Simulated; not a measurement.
# K2Zn2Sb2, PBE with spin-orbit coupling: a self-consistent calculation at fixed positions

Program: an electronic-structure code (development build), plane waves with its own PAW datasets. The cell is strained, with displaced atoms. It was generated, and needn't be a real material.

## Input

Lengths are in Å, energies in eV and positions fractional. Keys for the starting density, mixing and convergence are left out.

```yaml
crystal:
  lattice:
    - [4.732642, 0.038716, 0.149136]
    - [-2.332792, 4.181761, -0.009458]
    - [0.344919, 0.17388, 10.228318]
  atoms:
    - { symbol: K, position: [0.970725, 0.011516, 0.992534] }
    - { symbol: K, position: [0.977232, 0.004389, 0.49934] }
    - { symbol: Zn, position: [0.344716, 0.646639, 0.757997] }
    - { symbol: Zn, position: [0.661326, 0.361941, 0.249451] }
    - { symbol: Sb, position: [0.330488, 0.659068, 0.254467] }
    - { symbol: Sb, position: [0.613594, 0.286046, 0.761163] }
kpoints:
  mp_grid: { grid: [4, 4, 2], shift: [0.0, 0.5, 0.5] }
magnetization:
  noncollinear: true
  spin_orbit: true
scf:
  occupations: { method: cold, width: 0.1761 }
hamiltonian:
  pseudopotentials: { kind: paw_fr }
  xc: pbe
basis:
  ecutwfc: 420
```

## Result

- Free energy: -22689.6424 eV per cell, -3781.6071 eV per atom (its zero depends on the PAW datasets)
- Energy extrapolated to zero smearing: -22689.6424 eV per cell
- Valence electrons: 72
- k-points at the start of the run: 16
- Spin: spinor wavefunctions, with every site's spin moment under 0.01 μB

Electrons near each atom are the smooth valence density's integral over a sphere (radii in Å: K 1.40, Zn 1.40, Sb 1.40). The spheres may overlap, only waves up to 11 Å⁻¹ are summed, and the values aren't ionic charges.

| Atom | Electrons |
|---|---|
| K 1 | 7.84 |
| K 2 | 7.82 |
| Zn 3 | 11.09 |
| Zn 4 | 11.09 |
| Sb 5 | 13.13 |
| Sb 6 | 13.15 |

Long-wave Fourier components of the smooth valence density, as the integral over the cell of the density times exp(-iG·r), in electrons:

| h k l | d, Å | Re | Im |
|---|---|---|---|
| 0 0 1 | 10.209 | 1.21 | 0.30 |
| 0 0 2 | 5.104 | -31.1 | 4.09 |
| 0 1 0 | 4.199 | -8.10 | -1.84 |
| 1 0 0 | 4.144 | -12.0 | -0.21 |
| 1 -1 0 | 4.092 | -4.24 | 2.59 |
| 1 0 1 | 3.940 | -1.42 | -2.30 |
| 0 1 1 | 3.928 | 4.51 | 3.18 |
| 1 -1 1 | 3.853 | 0.40 | 0.18 |
| 0 1 -1 | 3.841 | -5.00 | -4.93 |
| 1 -1 -1 | 3.746 | -1.19 | -0.17 |
| 1 0 -1 | 3.746 | -0.33 | 3.47 |
| 0 0 3 | 3.403 | -2.71 | 0.99 |
| 1 0 2 | 3.337 | 32.7 | 2.54 |
| 0 1 2 | 3.295 | 29.3 | -0.13 |

This state isn't known to be the ground state.
